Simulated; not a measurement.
# Sb2Mn2BrF2, a composed functional: a self-consistent calculation at fixed positions

Program: an electronic-structure code (development build), plane waves with its own PAW datasets. The cell is a stack of two films. It was generated, and needn't be a real material.

## Input

Lengths are in Å, energies in eV and positions fractional. Keys for the starting density, mixing and convergence are left out.

```yaml
crystal:
  lattice:
    - [4.086906, 0.020018, 0.081832]
    - [-2.005174, 7.981375, -0.127769]
    - [0.10052, -0.055792, 5.069568]
  atoms:
    - { symbol: Sb, position: [0.30755, 0.945223, 0.12371] }
    - { symbol: Sb, position: [0.574524, 0.475017, 0.207695] }
    - { symbol: Mn, position: [0.902616, 0.188494, 0.152946] }
    - { symbol: Mn, position: [0.749779, 0.836403, 0.419337] }
    - { symbol: Br, position: [0.464967, 0.158878, 0.774739] }
    - { symbol: F, position: [0.988084, 0.329449, 0.853877] }
    - { symbol: F, position: [0.842667, 0.995682, 0.713566] }
kpoints:
  mp_grid: { grid: [5, 3, 4], shift: [0.0, 0.0, 0.0] }
magnetization:
  spin_polarized: false
scf:
  occupations: { method: fermi_dirac }
  lower_state_search: "off"
hamiltonian:
  pseudopotentials: { kind: paw }
  xc:
    exchange: { pbe: { weight: 1.0, kappa: 0.711, mu: 0.2003 } }
    correlation: pbe
basis:
  ecutwfc: 420
```

## Result

- Free energy: -25089.1048 eV per cell, -3584.1578 eV per atom (its zero depends on the PAW datasets)
- Energy extrapolated to zero smearing: -25088.8528 eV per cell
- Valence electrons: 81
- k-points at the start of the run: 31
- Spin: not polarised

Electrons near each atom are the smooth valence density's integral over a sphere (radii in Å: Sb 1.40, Mn 1.40, Br 1.40, F 0.96). The spheres may overlap, only waves up to 11 Å⁻¹ are summed, and the values aren't ionic charges.

| Atom | Electrons |
|---|---|
| Sb 1 | 13.12 |
| Sb 2 | 12.79 |
| Mn 3 | 14.31 |
| Mn 4 | 14.24 |
| Br 5 | 6.13 |
| F 6 | 6.68 |
| F 7 | 6.68 |

Long-wave Fourier components of the smooth valence density, as its integral over the cell times exp(-iG·r), in electrons:

| h k l | d, Å | Re | Im |
|---|---|---|---|
| 0 1 0 | 7.990 | 18.8 | -9.45 |
| 0 0 1 | 5.066 | 11.1 | -20.7 |
| 0 1 -1 | 4.322 | -5.87 | -19.7 |
| 0 1 1 | 4.236 | 3.58 | -15.0 |
| 0 2 0 | 3.995 | 5.53 | 14.1 |
| 1 0 0 | 3.967 | 1.83 | 18.1 |
| 1 -1 0 | 3.947 | 7.94 | 9.56 |
| 1 1 0 | 3.257 | 6.83 | -10.5 |
| 1 -2 0 | 3.225 | -13.1 | -4.39 |
| 1 -1 1 | 3.183 | -18.6 | -9.77 |
| 1 0 1 | 3.175 | 6.81 | -4.14 |
| 0 2 -1 | 3.171 | -0.22 | -2.40 |
| 0 2 1 | 3.103 | 7.86 | -7.97 |
| 1 0 -1 | 3.074 | -1.29 | -19.0 |

This state isn't known to be the ground state.
